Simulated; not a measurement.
# Cd3Rh3As3, PBE with spin-orbit coupling: a self-consistent calculation at fixed positions

Program: an electronic-structure code (development build), plane waves with its own PAW datasets. The cell is a known structure type with other elements put in, then strained and with its atoms displaced. It was generated, and needn't be a real material.

## Input

Lengths are in Å, energies in eV and positions fractional. Keys for the starting density, mixing and convergence are left out.

```yaml
crystal:
  lattice:
    - [7.047814, 0.030431, 0.107691]
    - [-3.497553, 5.988037, -0.068954]
    - [0.061704, -0.009996, 4.04188]
  atoms:
    - { symbol: Cd, position: [0.58725, 0.038653, 0.458744] }
    - { symbol: Cd, position: [0.44687, 0.415389, 0.519517] }
    - { symbol: Cd, position: [0.028899, 0.615858, 0.447443] }
    - { symbol: Rh, position: [0.256398, 0.987561, 0.9697] }
    - { symbol: Rh, position: [0.743317, 0.718627, 0.011333] }
    - { symbol: Rh, position: [0.960549, 0.26619, 0.007818] }
    - { symbol: As, position: [0.03014, 0.029054, 0.469159] }
    - { symbol: As, position: [0.333631, 0.660597, 0.014826] }
    - { symbol: As, position: [0.673972, 0.339089, 0.020557] }
kpoints:
  mp_grid: { grid: [3, 3, 5], shift: [0.5, 0.0, 0.5] }
magnetization:
  noncollinear: true
  spin_orbit: true
scf:
  occupations: { method: methfessel_paxton, width: 0.1749 }
hamiltonian:
  pseudopotentials: { kind: paw_fr }
  xc: pbe
basis:
  ecutwfc: 420
```

## Result

- Free energy: -58553.9983 eV per cell, -6505.9998 eV per atom (its zero depends on the PAW datasets)
- Energy extrapolated to zero smearing: -58553.9975 eV per cell
- Valence electrons: 156
- k-points at the start of the run: 23
- Spin: spinor wavefunctions, with every site's spin moment under 0.01 μB

Electrons near each atom are the smooth valence density's integral over a sphere (radii in Å: Cd 1.40, Rh 1.40, As 1.40). The spheres may overlap, only waves up to 11 Å⁻¹ are summed, and the values aren't ionic charges.

| Atom | Electrons |
|---|---|
| Cd 1 | 18.74 |
| Cd 2 | 18.73 |
| Cd 3 | 18.74 |
| Rh 4 | 16.14 |
| Rh 5 | 16.10 |
| Rh 6 | 16.21 |
| As 7 | 13.93 |
| As 8 | 14.02 |
| As 9 | 14.38 |

Long-wave Fourier components of the smooth valence density, as its integral over the cell times exp(-iG·r), in electrons:

| h k l | d, Å | Re | Im |
|---|---|---|---|
| 1 0 0 | 6.100 | -0.93 | 1.73 |
| 1 -1 0 | 6.053 | -6.51 | -10.3 |
| 0 1 0 | 6.003 | -1.98 | -2.91 |
| 0 0 1 | 4.040 | 4.88 | -11.2 |
| 2 -1 0 | 3.523 | -3.37 | 2.30 |
| 1 1 0 | 3.493 | 12.8 | 2.03 |
| 1 -2 0 | 3.467 | -6.01 | -2.19 |
| 1 -1 1 | 3.406 | -2.57 | 11.4 |
| 1 0 1 | 3.406 | 6.66 | 0.52 |
| 0 1 -1 | 3.360 | -7.23 | 4.12 |
| 0 1 1 | 3.344 | -2.30 | 4.22 |
| 1 0 -1 | 3.332 | -3.08 | 9.70 |
| 1 -1 -1 | 3.317 | -5.19 | -3.64 |
| 2 0 0 | 3.050 | 15.9 | -6.58 |

This state isn't known to be the ground state.
